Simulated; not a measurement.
# H3K2N2, PBE: a self-consistent calculation at fixed positions

Program: an electronic-structure code (development build), plane waves with its own PAW datasets. The cell is a crystal's, with a point defect. It was generated, and needn't be a real material.

## Input

Lengths are in Å, energies in eV and positions fractional. Keys for the starting density, mixing and convergence are left out.

```yaml
crystal:
  lattice:
    - [4.602052, 0.001287, 0.002069]
    - [0.001096, 3.914764, 0.001415]
    - [-0.628278, 0.002067, 6.209252]
  atoms:
    - { symbol: H, position: [0.286186, 0.041844, 0.878752] }
    - { symbol: H, position: [0.701558, 0.54136, 0.117687] }
    - { symbol: H, position: [0.290087, 0.459943, 0.873885] }
    - { symbol: K, position: [0.234965, 0.236117, 0.294303] }
    - { symbol: K, position: [0.772196, 0.745199, 0.709249] }
    - { symbol: "N", position: [0.299157, 0.242475, 0.776364] }
    - { symbol: "N", position: [0.709798, 0.740046, 0.21403] }
kpoints:
  mp_grid: { grid: [4, 5, 3], shift: [0.0, 0.5, 0.5] }
magnetization:
  spin_polarized: false
scf:
  occupations: { method: fermi_dirac }
  lower_state_search: "off"
hamiltonian:
  pseudopotentials: { kind: paw }
  xc: pbe
basis:
  ecutwfc: 420
```

## Result

- Free energy: -3891.1316 eV per cell, -555.8759 eV per atom (its zero depends on the PAW datasets)
- Energy extrapolated to zero smearing: -3891.0440 eV per cell
- Valence electrons: 31
- k-points at the start of the run: 31
- Spin: not polarised

Electrons near each atom are the smooth valence density's integral over a sphere (radii in Å: H 0.66, K 1.40, N 1.02). The spheres may overlap, only waves up to 11 Å⁻¹ are summed, and the values aren't ionic charges.

| Atom | Electrons |
|---|---|
| H 1 | 0.98 |
| H 2 | 1.05 |
| H 3 | 0.92 |
| K 4 | 7.83 |
| K 5 | 7.83 |
| N 6 | 5.14 |
| N 7 | 4.78 |

Long-wave Fourier components of the smooth valence density, as its integral over the cell times exp(-iG·r), in electrons:

| h k l | d, Å | Re | Im |
|---|---|---|---|
| 0 0 1 | 6.210 | -0.31 | 0.69 |
| 1 0 0 | 4.579 | -1.50 | -0.66 |
| 0 1 0 | 3.915 | -0.32 | -0.32 |
| 1 0 -1 | 3.876 | 1.32 | 0.02 |
| 1 0 1 | 3.521 | -3.46 | -0.09 |
| 0 1 1 | 3.313 | -3.19 | 0.36 |
| 0 1 -1 | 3.311 | 2.19 | 0.07 |
| 0 0 2 | 3.105 | -15.7 | 0.38 |
| 1 1 0 | 2.976 | -16.9 | -0.97 |
| 1 -1 0 | 2.975 | 17.3 | -1.92 |
| 1 1 -1 | 2.754 | 4.62 | 0.16 |
| 1 -1 -1 | 2.754 | -3.16 | -0.20 |
| 1 0 -2 | 2.698 | -7.67 | 0.25 |
| 1 1 1 | 2.619 | -2.24 | -0.73 |

This state isn't known to be the ground state.
